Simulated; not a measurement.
# CaCoO3, revPBE with spin-orbit coupling: a self-consistent calculation at fixed positions

Program: an electronic-structure code (development build), plane waves with its own PAW datasets. The cell is a known structure type with other elements put in, at an estimated volume. It was generated, and needn't be a real material.

## Input

Lengths are in Å, energies in eV and positions fractional. Keys for the starting density, mixing and convergence are left out.

```yaml
crystal:
  lattice:
    - [3.920499, 0.0, 0.0]
    - [0.0, 3.920499, 0.0]
    - [0.0, 0.0, 3.920499]
  atoms:
    - { symbol: Ca, position: [0.0, 0.0, 0.0] }
    - { symbol: Co, position: [0.5, 0.5, 0.5], spin: 3, spin_axis: [0.0, 0.0, 1.0] }
    - { symbol: O, position: [0.5, 0.5, 0.0] }
    - { symbol: O, position: [0.0, 0.5, 0.5] }
    - { symbol: O, position: [0.5, 0.0, 0.5] }
kpoints:
  mp_grid: { grid: [5, 5, 5], shift: [0.0, 0.0, 0.0] }
magnetization:
  noncollinear: true
  spin_orbit: true
scf:
  occupations: { method: cold, width: 0.1389 }
hamiltonian:
  pseudopotentials: { kind: paw_fr }
  xc: revpbe
basis:
  ecutwfc: 420
```

## Result

- Free energy: -8656.5063 eV per cell, -1731.3013 eV per atom (its zero depends on the PAW datasets)
- Energy extrapolated to zero smearing: -8656.5012 eV per cell
- Valence electrons: 45
- k-points at the start of the run: 18
- Spin: spinor wavefunctions
- Total spin moment of the cell: about (0.0, 0.0, 2.4) μB

Electrons near each atom are the smooth valence density's integral over a sphere (radii in Å: Ca 1.40, Co 1.39, O 0.95). The spheres may overlap, only waves up to 11 Å⁻¹ are summed, and the values aren't ionic charges. The spin moments are the program's own, under a smooth weight round each atom that overlaps its neighbours', so an atom can show some of a neighbour's spin and they needn't add up to the total.

| Atom | Electrons | Spin moment (x, y, z), μB |
|---|---|---|
| Ca 1 | 8.27 | 0.00, 0.00, 0.01 |
| Co 2 | 17.21 | 0.00, 0.00, 1.82 |
| O 3 | 5.59 | 0.00, 0.00, 0.28 |
| O 4 | 5.59 | 0.00, 0.00, 0.29 |
| O 5 | 5.59 | 0.00, 0.00, 0.29 |

Long-wave Fourier components of the smooth valence density, as the integral over the cell of the density times exp(-iG·r), in electrons:

| h k l | d, Å | Re | Im |
|---|---|---|---|
| 0 0 1 | 3.921 | -12.1 | 0.00 |
| 0 1 0 | 3.921 | -12.1 | 0.00 |
| 1 0 0 | 3.921 | -12.1 | 0.00 |
| 0 1 1 | 2.772 | 12.8 | 0.00 |
| 0 1 -1 | 2.772 | 12.8 | 0.00 |
| 1 0 1 | 2.772 | 12.8 | 0.00 |
| 1 0 -1 | 2.772 | 12.8 | 0.00 |
| 1 1 0 | 2.772 | 12.8 | 0.00 |
| 1 -1 0 | 2.772 | 12.8 | 0.00 |
| 1 1 1 | 2.264 | 4.28 | 0.00 |
| 1 1 -1 | 2.264 | 4.28 | 0.00 |
| 1 -1 1 | 2.264 | 4.28 | 0.00 |
| 1 -1 -1 | 2.264 | 4.28 | 0.00 |
| 0 0 2 | 1.960 | 21.5 | 0.00 |

This state isn't known to be the ground state.
